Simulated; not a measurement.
# Li4Ga4S8, a composed functional: a self-consistent calculation at fixed positions

Program: an electronic-structure code (development build), plane waves with its own PAW datasets. The cell is a known structure type with other elements put in, at an estimated volume, with no exact symmetry. It was generated, and needn't be a real material.

## Input

Lengths are in Å, energies in eV and positions fractional. Keys for the starting density, mixing and convergence are left out.

```yaml
crystal:
  lattice:
    - [6.5857526, -0.03757978, 0.05702977]
    - [-0.04538026, 7.87805618, 0.0427632]
    - [0.0545719, 0.0338869, 6.27702186]
  atoms:
    - { symbol: Li, position: [0.419633, 0.129932, 0.112825] }
    - { symbol: Li, position: [0.594076, 0.858126, 0.62668] }
    - { symbol: Li, position: [0.0915, 0.63446, 0.625752] }
    - { symbol: Li, position: [0.908791, 0.352537, 0.126575] }
    - { symbol: Ga, position: [0.076812, 0.124472, 0.606156] }
    - { symbol: Ga, position: [0.92394, 0.876047, 0.133179] }
    - { symbol: Ga, position: [0.434151, 0.628973, 0.123079] }
    - { symbol: Ga, position: [0.579761, 0.363283, 0.626059] }
    - { symbol: S, position: [0.096008, 0.637966, 0.995359] }
    - { symbol: S, position: [0.911504, 0.353722, 0.515178] }
    - { symbol: S, position: [0.405114, 0.13009, 0.511758] }
    - { symbol: S, position: [0.589979, 0.865205, 0.004772] }
    - { symbol: S, position: [0.066605, 0.126301, 0.995945] }
    - { symbol: S, position: [0.939134, 0.884625, 0.498263] }
    - { symbol: S, position: [0.440242, 0.620042, 0.491616] }
    - { symbol: S, position: [0.575385, 0.38636, 0.004131] }
kpoints:
  mp_grid: { grid: [3, 3, 3], shift: [0.5, 0.0, 0.5] }
magnetization:
  spin_polarized: false
scf:
  occupations: { method: gaussian, width: 0.0177 }
  lower_state_search: "off"
hamiltonian:
  pseudopotentials: { kind: paw }
  xc: { exchange: b88, correlation: lda }
basis:
  ecutwfc: 420
```

## Result

- Free energy: -23535.0058 eV per cell, -1470.9379 eV per atom (its zero depends on the PAW datasets)
- Energy extrapolated to zero smearing: -23535.0058 eV per cell
- Valence electrons: 112
- k-points at the start of the run: 14
- Spin: not polarised

Electrons near each atom are the smooth valence density's integral over a sphere (radii in Å: Li 1.40, Ga 1.40, S 1.32). The spheres may overlap, only waves up to 11 Å⁻¹ are summed, and the values aren't ionic charges.

| Atom | Electrons |
|---|---|
| Li 1 | 2.86 |
| Li 2 | 2.95 |
| Li 3 | 2.90 |
| Li 4 | 2.98 |
| Ga 5 | 12.41 |
| Ga 6 | 12.16 |
| Ga 7 | 12.29 |
| Ga 8 | 12.17 |
| S 9 | 5.40 |
| S 10 | 5.50 |
| S 11 | 5.47 |
| S 12 | 5.47 |
| S 13 | 5.45 |
| S 14 | 5.52 |
| S 15 | 5.44 |
| S 16 | 5.47 |

Long-wave Fourier components of the smooth valence density, as the integral over the cell of the density times exp(-iG·r), in electrons:

| h k l | d, Å | Re | Im |
|---|---|---|---|
| 0 1 0 | 7.877 | 1.38 | -0.60 |
| 1 0 0 | 6.585 | -0.14 | 0.97 |
| 0 0 1 | 6.276 | -0.92 | -0.61 |
| 1 -1 0 | 5.081 | 24.0 | 0.32 |
| 1 1 0 | 5.024 | 24.8 | -1.52 |
| 0 1 1 | 4.935 | 16.1 | 18.3 |
| 0 1 -1 | 4.883 | -19.2 | 19.8 |
| 1 0 1 | 4.583 | -1.38 | 0.30 |
| 1 0 -1 | 4.504 | -2.03 | 1.12 |
| 1 -1 1 | 3.962 | 7.38 | 5.66 |
| 1 1 1 | 3.961 | 5.61 | 6.78 |
| 0 2 0 | 3.939 | -4.43 | -0.37 |
| 1 -1 -1 | 3.937 | -8.88 | 10.6 |
| 1 1 -1 | 3.884 | -6.48 | 8.58 |

This state isn't known to be the ground state.
